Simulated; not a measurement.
# Ba4Bi2Dy2O12, PBE: a self-consistent calculation at fixed positions

Program: an electronic-structure code (development build), plane waves with its own PAW datasets. The cell is a slab in vacuum. It was generated, and needn't be a real material.

## Input

Lengths are in Å, energies in eV and positions fractional. Keys for the starting density, mixing and convergence are left out.

```yaml
crystal:
  lattice:
    - [6.045948, 0.0, 0.0]
    - [3.013592, 5.29971, 0.0]
    - [0.0, 0.0, 19.360328]
  atoms:
    - { symbol: Ba, position: [0.282945, 0.309563, 0.034756] }
    - { symbol: Ba, position: [0.62811, 0.612314, 0.289388] }
    - { symbol: Ba, position: [0.960209, 0.957217, 0.163413] }
    - { symbol: Ba, position: [0.307267, 0.278874, 0.419692] }
    - { symbol: Bi, position: [0.299229, 0.278618, 0.225457] }
    - { symbol: Bi, position: [0.630674, 0.603226, 0.483729] }
    - { symbol: Dy, position: [0.617451, 0.631904, 0.098422] }
    - { symbol: Dy, position: [0.967541, 0.946645, 0.352212] }
    - { symbol: O, position: [0.282137, 0.791426, 0.030897] }
    - { symbol: O, position: [0.624082, 0.118794, 0.291631] }
    - { symbol: O, position: [0.442413, 0.448998, 0.161297] }
    - { symbol: O, position: [0.789058, 0.777608, 0.422518] }
    - { symbol: O, position: [0.984372, 0.434323, 0.163223] }
    - { symbol: O, position: [0.309355, 0.770694, 0.422282] }
    - { symbol: O, position: [0.792594, 0.803965, 0.029567] }
    - { symbol: O, position: [0.136902, 0.120092, 0.287047] }
    - { symbol: O, position: [0.792707, 0.279034, 0.029593] }
    - { symbol: O, position: [0.134601, 0.611373, 0.290066] }
    - { symbol: O, position: [0.469183, 0.958863, 0.161968] }
    - { symbol: O, position: [0.800228, 0.290134, 0.421784] }
kpoints:
  mp_grid: { grid: [4, 4, 1], shift: [0.0, 0.0, 0.0] }
magnetization:
  spin_polarized: false
scf:
  occupations: { method: fermi_dirac }
  lower_state_search: "off"
hamiltonian:
  pseudopotentials: { kind: paw }
  xc: pbe
basis:
  ecutwfc: 420
```

## Result

- Free energy: -76614.7216 eV per cell, -3830.7361 eV per atom (its zero depends on the PAW datasets)
- Energy extrapolated to zero smearing: -76613.9471 eV per cell
- Valence electrons: 182
- k-points at the start of the run: 10
- Spin: not polarised

Electrons near each atom are the smooth valence density's integral over a sphere (radii in Å: Ba 1.40, Bi 1.40, Dy 1.40, O 0.95). The spheres may overlap, only waves up to 11 Å⁻¹ are summed, and the values aren't ionic charges.

| Atom | Electrons |
|---|---|
| Ba 1 | 7.31 |
| Ba 2 | 7.34 |
| Ba 3 | 7.34 |
| Ba 4 | 7.32 |
| Bi 5 | 13.27 |
| Bi 6 | 13.05 |
| Dy 7 | 18.15 |
| Dy 8 | 18.20 |
| O 9 | 5.42 |
| O 10 | 5.67 |
| O 11 | 5.67 |
| O 12 | 5.62 |
| O 13 | 5.67 |
| O 14 | 5.65 |
| O 15 | 5.40 |
| O 16 | 5.69 |
| O 17 | 5.39 |
| O 18 | 5.66 |
| O 19 | 5.68 |
| O 20 | 5.66 |

Long-wave Fourier components of the smooth valence density, as its integral over the cell times exp(-iG·r), in electrons:

| h k l | d, Å | Re | Im |
|---|---|---|---|
| 0 0 1 | 19.360 | 2.50 | -112 |
| 0 0 2 | 9.680 | 4.99 | 0.00 |
| 0 0 3 | 6.453 | 4.54 | -38.0 |
| 0 1 0 | 5.300 | -7.60 | 11.3 |
| 1 0 0 | 5.256 | -8.03 | 9.94 |
| 1 1 0 | 5.248 | 4.32 | -11.8 |
| 0 1 1 | 5.112 | -8.34 | -5.39 |
| 0 1 -1 | 5.112 | -7.61 | -0.17 |
| 1 0 1 | 5.072 | -12.1 | -5.27 |
| 1 0 -1 | 5.072 | -7.69 | -3.12 |
| 1 1 1 | 5.065 | -7.77 | -4.20 |
| 1 1 -1 | 5.065 | -12.3 | -2.91 |
| 0 0 4 | 4.840 | -0.68 | -3.55 |
| 0 1 2 | 4.649 | -14.0 | 41.0 |

This state isn't known to be the ground state.
